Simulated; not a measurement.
# P6Sr2, r2SCAN: a self-consistent calculation at fixed positions

Program: an electronic-structure code (development build), plane waves with its own PAW datasets. The cell is strained, with displaced atoms. It was generated, and needn't be a real material.

## Input

Lengths are in Å, energies in eV and positions fractional. Keys for the starting density, mixing and convergence are left out.

```yaml
crystal:
  lattice:
    - [4.524521, 3.52202, 0.038494]
    - [4.55693, -3.562928, 0.115537]
    - [2.14799, 0.045113, -5.234663]
  atoms:
    - { symbol: P, position: [0.011937, 0.013257, 0.681109] }
    - { symbol: P, position: [0.98968, 0.98631, 0.312807] }
    - { symbol: Sr, position: [0.34211, 0.33576, 0.848874] }
    - { symbol: Sr, position: [0.656933, 0.660514, 0.15504] }
    - { symbol: P, position: [0.406881, 0.885001, 0.678313] }
    - { symbol: P, position: [0.114771, 0.607541, 0.321895] }
    - { symbol: P, position: [0.610504, 0.120758, 0.322728] }
    - { symbol: P, position: [0.872476, 0.400783, 0.682231] }
kpoints:
  mp_grid: { grid: [4, 4, 4], shift: [0.5, 0.5, 0.0] }
magnetization:
  spin_polarized: false
scf:
  occupations: { method: fermi_dirac, width: 0.0852 }
  lower_state_search: "off"
hamiltonian:
  pseudopotentials: { kind: paw }
  xc: r2scan
basis:
  ecutwfc: 500
```

## Result

- Free energy: -11671.1927 eV per cell, -1458.8991 eV per atom (its zero depends on the PAW datasets)
- Energy extrapolated to zero smearing: -11671.1901 eV per cell
- Valence electrons: 50
- k-points at the start of the run: 32
- Spin: not polarised

Electrons near each atom are the smooth valence density's integral over a sphere (radii in Å: P 1.39, Sr 1.40). The spheres may overlap, only waves up to 11 Å⁻¹ are summed, and the values aren't ionic charges.

| Atom | Electrons |
|---|---|
| P 1 | 4.89 |
| P 2 | 5.06 |
| Sr 3 | 8.08 |
| Sr 4 | 8.08 |
| P 5 | 4.72 |
| P 6 | 4.77 |
| P 7 | 4.81 |
| P 8 | 4.70 |

Long-wave Fourier components of the smooth valence density, as the integral over the cell of the density times exp(-iG·r), in electrons:

| h k l | d, Å | Re | Im |
|---|---|---|---|
| 0 1 0 | 5.475 | -1.03 | -0.03 |
| 1 0 0 | 5.388 | -1.57 | 0.48 |
| 0 0 1 | 5.269 | -0.63 | -0.11 |
| 1 0 1 | 4.344 | 2.63 | -0.55 |
| 0 1 1 | 4.296 | 3.09 | -0.13 |
| 1 1 0 | 4.230 | -1.61 | -0.03 |
| 1 1 1 | 4.108 | -2.61 | -0.48 |
| 1 -1 0 | 3.542 | 6.09 | -0.28 |
| 0 1 -1 | 3.439 | -12.4 | -0.22 |
| 1 0 -1 | 3.372 | -11.8 | 0.02 |
| 1 -1 1 | 2.969 | 7.09 | -0.09 |
| 1 -1 -1 | 2.911 | 6.43 | 0.07 |
| 1 1 -1 | 2.833 | -2.83 | 0.27 |
| 1 2 1 | 2.750 | 4.53 | -0.04 |

This state isn't known to be the ground state.
